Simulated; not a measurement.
# As2Na6Te3Cd3, r2SCAN: a self-consistent calculation at fixed positions

Program: an electronic-structure code (development build), plane waves with its own PAW datasets. The cell is a stack of two films. It was generated, and needn't be a real material.

## Input

Lengths are in Å, energies in eV and positions fractional. Keys for the starting density, mixing and convergence are left out.

```yaml
crystal:
  lattice:
    - [4.816162, -0.008873, 0.059735]
    - [-2.415766, 4.188228, -0.031111]
    - [0.252624, -0.006072, 20.328766]
  atoms:
    - { symbol: As, position: [0.447291, 0.369511, 0.040599] }
    - { symbol: As, position: [0.767959, 0.057049, 0.295546] }
    - { symbol: Na, position: [0.088378, 0.67551, 0.039251] }
    - { symbol: Na, position: [0.095016, 0.690028, 0.300241] }
    - { symbol: Na, position: [0.454453, 0.378145, 0.218531] }
    - { symbol: Na, position: [0.770202, 0.009917, 0.459486] }
    - { symbol: Na, position: [0.444579, 0.372593, 0.382086] }
    - { symbol: Na, position: [0.745946, 0.017261, 0.134688] }
    - { symbol: Te, position: [0.138839, 0.799472, 0.615699] }
    - { symbol: Te, position: [0.784872, 0.112974, 0.77967] }
    - { symbol: Te, position: [0.477256, 0.498826, 0.919634] }
    - { symbol: Cd, position: [0.474777, 0.467092, 0.575874] }
    - { symbol: Cd, position: [0.129207, 0.810687, 0.728564] }
    - { symbol: Cd, position: [0.815956, 0.128267, 0.889769] }
kpoints:
  mp_grid: { grid: [4, 4, 1], shift: [0.0, 0.5, 0.5] }
magnetization:
  spin_polarized: false
scf:
  occupations: { method: fermi_dirac }
  lower_state_search: "off"
hamiltonian:
  pseudopotentials: { kind: paw }
  xc: r2scan
basis:
  ecutwfc: 500
```

## Result

- Free energy: -64451.3077 eV per cell, -4603.6648 eV per atom (its zero depends on the PAW datasets)
- Energy extrapolated to zero smearing: -64451.2759 eV per cell
- Valence electrons: 192
- k-points at the start of the run: 8
- Spin: not polarised

Electrons near each atom are the smooth valence density's integral over a sphere (radii in Å: As 1.40, Na 1.40, Te 1.40, Cd 1.40). The spheres may overlap, only waves up to 11 Å⁻¹ are summed, and the values aren't ionic charges.

| Atom | Electrons |
|---|---|
| As 1 | 14.12 |
| As 2 | 14.03 |
| Na 3 | 8.38 |
| Na 4 | 8.41 |
| Na 5 | 8.23 |
| Na 6 | 8.18 |
| Na 7 | 8.24 |
| Na 8 | 8.20 |
| Te 9 | 14.37 |
| Te 10 | 14.43 |
| Te 11 | 14.21 |
| Cd 12 | 18.66 |
| Cd 13 | 18.94 |
| Cd 14 | 19.09 |

Long-wave Fourier components of the smooth valence density, as its integral over the cell times exp(-iG·r), in electrons:

| h k l | d, Å | Re | Im |
|---|---|---|---|
| 0 0 1 | 20.324 | 8.45 | 22.7 |
| 0 0 2 | 10.162 | -7.75 | 4.10 |
| 0 0 3 | 6.775 | 18.2 | 19.6 |
| 0 0 4 | 5.081 | -2.11 | -23.3 |
| 0 1 0 | 4.184 | 3.41 | -7.83 |
| 1 -1 0 | 4.180 | 11.0 | 7.79 |
| 1 0 0 | 4.167 | -10.9 | 11.6 |
| 1 -1 1 | 4.112 | 5.70 | 2.97 |
| 1 0 1 | 4.099 | 5.76 | 27.4 |
| 0 1 -1 | 4.098 | 10.4 | -25.1 |
| 0 1 1 | 4.097 | -15.8 | -10.7 |
| 1 -1 -1 | 4.077 | -9.74 | 22.9 |
| 1 0 -1 | 4.065 | -10.3 | -3.41 |
| 0 0 5 | 4.065 | -10.1 | 5.30 |

This state isn't known to be the ground state.
